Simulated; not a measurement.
# Ce2MnN3, PBE: a self-consistent calculation at fixed positions

Program: an electronic-structure code (development build), plane waves with its own PAW datasets. The cell is strained, with displaced atoms. It was generated, and needn't be a real material.

## Input

Lengths are in Å, energies in eV and positions fractional. Keys for the starting density, mixing and convergence are left out.

```yaml
crystal:
  lattice:
    - [0.013894, 3.432778, 0.000547]
    - [3.777698, 0.015126, 0.055324]
    - [1.803882, 1.722964, -6.010705]
  atoms:
    - { symbol: Ce, position: [0.334873, 0.343982, 0.233903], spin: 1, spin_axis: [-0.48292, -0.87407, -0.05278] }
    - { symbol: Ce, position: [0.678584, 0.662932, 0.699469], spin: 1, spin_axis: [-0.11669, -0.95156, -0.28445] }
    - { symbol: Mn, position: [0.980955, 0.956757, 0.002822], spin: 4.5, spin_axis: [0.35037, -0.92569, -0.1426] }
    - { symbol: "N", position: [0.021037, 0.458277, 0.979188] }
    - { symbol: "N", position: [0.186712, 0.205997, 0.661706] }
    - { symbol: "N", position: [0.776374, 0.853905, 0.318637] }
kpoints:
  mp_grid: { grid: [5, 5, 3], shift: [0.5, 0.0, 0.5] }
magnetization:
  noncollinear: true
  spin_orbit: false
scf:
  occupations: { method: fermi_dirac, width: 0.0842 }
hamiltonian:
  pseudopotentials: { kind: paw }
  xc: pbe
basis:
  ecutwfc: 420
```

## Result

- Free energy: -18208.0093 eV per cell, -3034.6682 eV per atom (its zero depends on the PAW datasets)
- Energy extrapolated to zero smearing: -18207.9605 eV per cell
- Valence electrons: 54
- k-points at the start of the run: 75
- Spin: spinor wavefunctions
- Total spin moment of the cell: about (0.8, -2.0, -0.3) μB

Electrons near each atom are the smooth valence density's integral over a sphere (radii in Å: Ce 1.40, Mn 1.40, N 1.02). The spheres may overlap, only waves up to 11 Å⁻¹ are summed, and the values aren't ionic charges. The spin moments are the program's own, under a smooth weight round each atom that overlaps its neighbours', so an atom can show some of a neighbour's spin and they needn't add up to the total.

| Atom | Electrons | Spin moment (x, y, z), μB |
|---|---|---|
| Ce 1 | 9.65 | 0.00, -0.01, 0.00 |
| Ce 2 | 9.54 | 0.00, 0.00, 0.00 |
| Mn 3 | 15.60 | 0.66, -1.76, -0.27 |
| N 4 | 5.16 | 0.09, -0.23, -0.04 |
| N 5 | 4.77 | 0.03, -0.08, -0.01 |
| N 6 | 4.88 | 0.05, -0.14, -0.02 |

Long-wave Fourier components of the smooth valence density, as its integral over the cell times exp(-iG·r), in electrons:

| h k l | d, Å | Re | Im |
|---|---|---|---|
| 0 0 1 | 6.037 | 11.8 | -0.32 |
| 0 1 0 | 3.635 | 4.25 | 1.56 |
| 0 1 1 | 3.574 | 2.81 | -0.89 |
| 1 0 0 | 3.302 | 11.4 | 1.26 |
| 1 0 1 | 3.302 | 11.0 | 0.56 |
| 0 0 2 | 3.018 | 1.77 | -3.67 |
| 0 1 -1 | 2.796 | 7.02 | 2.41 |
| 0 1 2 | 2.714 | 5.35 | 3.20 |
| 1 0 -1 | 2.612 | 12.7 | -1.43 |
| 1 0 2 | 2.611 | 10.9 | 1.42 |
| 1 1 1 | 2.550 | 17.3 | 3.44 |
| 1 -1 0 | 2.530 | 18.3 | 1.36 |
| 1 1 0 | 2.366 | -1.27 | 3.46 |
| 1 -1 1 | 2.350 | 4.23 | -1.39 |

This state isn't known to be the ground state. An open f shell has many self-consistent states, and a run often ends in a higher one.
